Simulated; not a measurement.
# Ag2Re2S4, r2SCAN: a self-consistent calculation at fixed positions

Program: an electronic-structure code (development build), plane waves with its own PAW datasets. The cell is a known structure type with other elements put in, at an estimated volume. It was generated, and needn't be a real material.

## Input

Lengths are in Å, energies in eV and positions fractional. Keys for the starting density, mixing and convergence are left out.

```yaml
crystal:
  lattice:
    - [0.0, 5.548929, 0.0]
    - [5.548929, 0.0, 0.0]
    - [2.774464, 2.774464, -5.535508]
  atoms:
    - { symbol: Ag, position: [0.0, 0.0, 0.0] }
    - { symbol: Ag, position: [0.75, 0.25, 0.5] }
    - { symbol: Re, position: [0.5, 0.5, 0.0] }
    - { symbol: Re, position: [0.25, 0.75, 0.5] }
    - { symbol: S, position: [0.375, 0.4107, 0.75] }
    - { symbol: S, position: [0.5893, 0.125, 0.25] }
    - { symbol: S, position: [0.875, 0.8393, 0.75] }
    - { symbol: S, position: [0.1607, 0.625, 0.25] }
kpoints:
  mp_grid: { grid: [4, 4, 3], shift: [0.0, 0.0, 0.0] }
magnetization:
  spin_polarized: false
scf:
  occupations: { method: fermi_dirac, width: 0.0267 }
  lower_state_search: "off"
hamiltonian:
  pseudopotentials: { kind: paw }
  xc: r2scan
basis:
  ecutwfc: 500
```

## Result

- Free energy: -40592.5760 eV per cell, -5074.0720 eV per atom (its zero depends on the PAW datasets)
- Energy extrapolated to zero smearing: -40592.5712 eV per cell
- Valence electrons: 92
- k-points at the start of the run: 17
- Spin: not polarised

Electrons near each atom are the smooth valence density's integral over a sphere (radii in Å: Ag 1.40, Re 1.40, S 1.32). The spheres may overlap, only waves up to 11 Å⁻¹ are summed, and the values aren't ionic charges.

| Atom | Electrons |
|---|---|
| Ag 1 | 18.08 |
| Ag 2 | 18.08 |
| Re 3 | 13.86 |
| Re 4 | 13.86 |
| S 5 | 5.64 |
| S 6 | 5.64 |
| S 7 | 5.64 |
| S 8 | 5.64 |

Long-wave Fourier components of the smooth valence density, as its integral over the cell times exp(-iG·r), in electrons:

| h k l | d, Å | Re | Im |
|---|---|---|---|
| 0 1 0 | 4.961 | 2.94 | -2.94 |
| 0 1 1 | 4.961 | 2.94 | 2.94 |
| 1 0 0 | 4.961 | 2.94 | 2.94 |
| 1 0 1 | 4.961 | 2.94 | -2.94 |
| 1 1 0 | 3.201 | 43.9 | 11.3 |
| 1 -1 1 | 3.201 | 43.9 | 11.3 |
| 1 -1 -1 | 3.201 | 43.9 | -11.3 |
| 1 1 2 | 3.201 | 43.9 | -11.3 |
| 0 1 -1 | 3.073 | 5.30 | 5.29 |
| 1 0 -1 | 3.073 | 5.29 | -5.30 |
| 0 1 2 | 3.073 | 5.30 | -5.30 |
| 1 0 2 | 3.073 | 5.30 | 5.30 |
| 0 2 1 | 2.775 | 30.5 | 0.00 |
| 2 0 1 | 2.775 | 30.5 | 0.00 |

This state isn't known to be the ground state.
